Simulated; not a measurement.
# As4BrO6K, LDA: a self-consistent calculation at fixed positions

Program: an electronic-structure code (development build), plane waves with its own PAW datasets. The cell matches entry 1528506 of the Crystallography Open Database, at 0.963 times its volume per atom.

## Input

Lengths are in Å, energies in eV and positions fractional. Keys for the starting density, mixing and convergence are left out.

```yaml
crystal:
  lattice:
    - [5.19420001, 0.0, 0.0]
    - [-2.5971, 4.49830558, 0.0]
    - [0.0, 0.0, 8.85778974]
  atoms:
    - { symbol: As, position: [0.3333, 0.6667, 0.208] }
    - { symbol: As, position: [0.6666, 0.3333, 0.208] }
    - { symbol: As, position: [0.3333, 0.6667, 0.792] }
    - { symbol: As, position: [0.6667, 0.3334, 0.792] }
    - { symbol: Br, position: [0.0, 0.0, 0.0] }
    - { symbol: O, position: [0.5, 0.0, 0.318] }
    - { symbol: O, position: [0.5, 0.5, 0.318] }
    - { symbol: O, position: [0.0, 0.5, 0.318] }
    - { symbol: O, position: [0.0, 0.5, 0.682] }
    - { symbol: O, position: [0.5, 0.5, 0.682] }
    - { symbol: O, position: [0.5, 0.0, 0.682] }
    - { symbol: K, position: [0.0, 0.0, 0.5] }
kpoints:
  mp_grid: { grid: [4, 4, 2], shift: [0.0, 0.0, 0.0] }
magnetization:
  spin_polarized: false
scf:
  occupations: { method: fermi_dirac }
  lower_state_search: "off"
hamiltonian:
  pseudopotentials: { kind: paw }
  xc: lda
basis:
  ecutwfc: 420
```

## Result

- Free energy: -26616.9449 eV per cell, -2218.0787 eV per atom (its zero depends on the PAW datasets)
- Energy extrapolated to zero smearing: -26616.9449 eV per cell
- Valence electrons: 112
- k-points at the start of the run: 14
- Spin: not polarised

Electrons near each atom are the smooth valence density's integral over a sphere (radii in Å: As 1.40, Br 1.40, O 0.95, K 1.40). The spheres may overlap, only waves up to 11 Å⁻¹ are summed, and the values aren't ionic charges.

| Atom | Electrons |
|---|---|
| As 1 | 15.20 |
| As 2 | 15.20 |
| As 3 | 15.20 |
| As 4 | 15.20 |
| Br 5 | 6.00 |
| O 6 | 5.78 |
| O 7 | 5.78 |
| O 8 | 5.78 |
| O 9 | 5.78 |
| O 10 | 5.78 |
| O 11 | 5.78 |
| K 12 | 7.79 |

Long-wave Fourier components of the smooth valence density, as its integral over the cell times exp(-iG·r), in electrons:

| h k l | d, Å | Re | Im |
|---|---|---|---|
| 0 0 1 | 8.858 | -1.61 | 0.00 |
| 1 -1 0 | 4.498 | -23.3 | -0.01 |
| 1 0 0 | 4.498 | -23.3 | 0.00 |
| 0 1 0 | 4.498 | -23.3 | 0.00 |
| 0 0 2 | 4.429 | -50.3 | 0.00 |
| 1 -1 1 | 4.011 | -3.82 | 0.00 |
| 1 -1 -1 | 4.011 | -3.82 | 0.00 |
| 0 1 1 | 4.011 | -3.82 | 0.00 |
| 0 1 -1 | 4.011 | -3.81 | 0.01 |
| 1 0 1 | 4.011 | -3.82 | 0.00 |
| 1 0 -1 | 4.011 | -3.81 | -0.01 |
| 1 -1 2 | 3.156 | 31.9 | 0.01 |
| 1 -1 -2 | 3.156 | 31.9 | 0.01 |
| 0 1 2 | 3.156 | 31.9 | -0.01 |

This state isn't known to be the ground state.
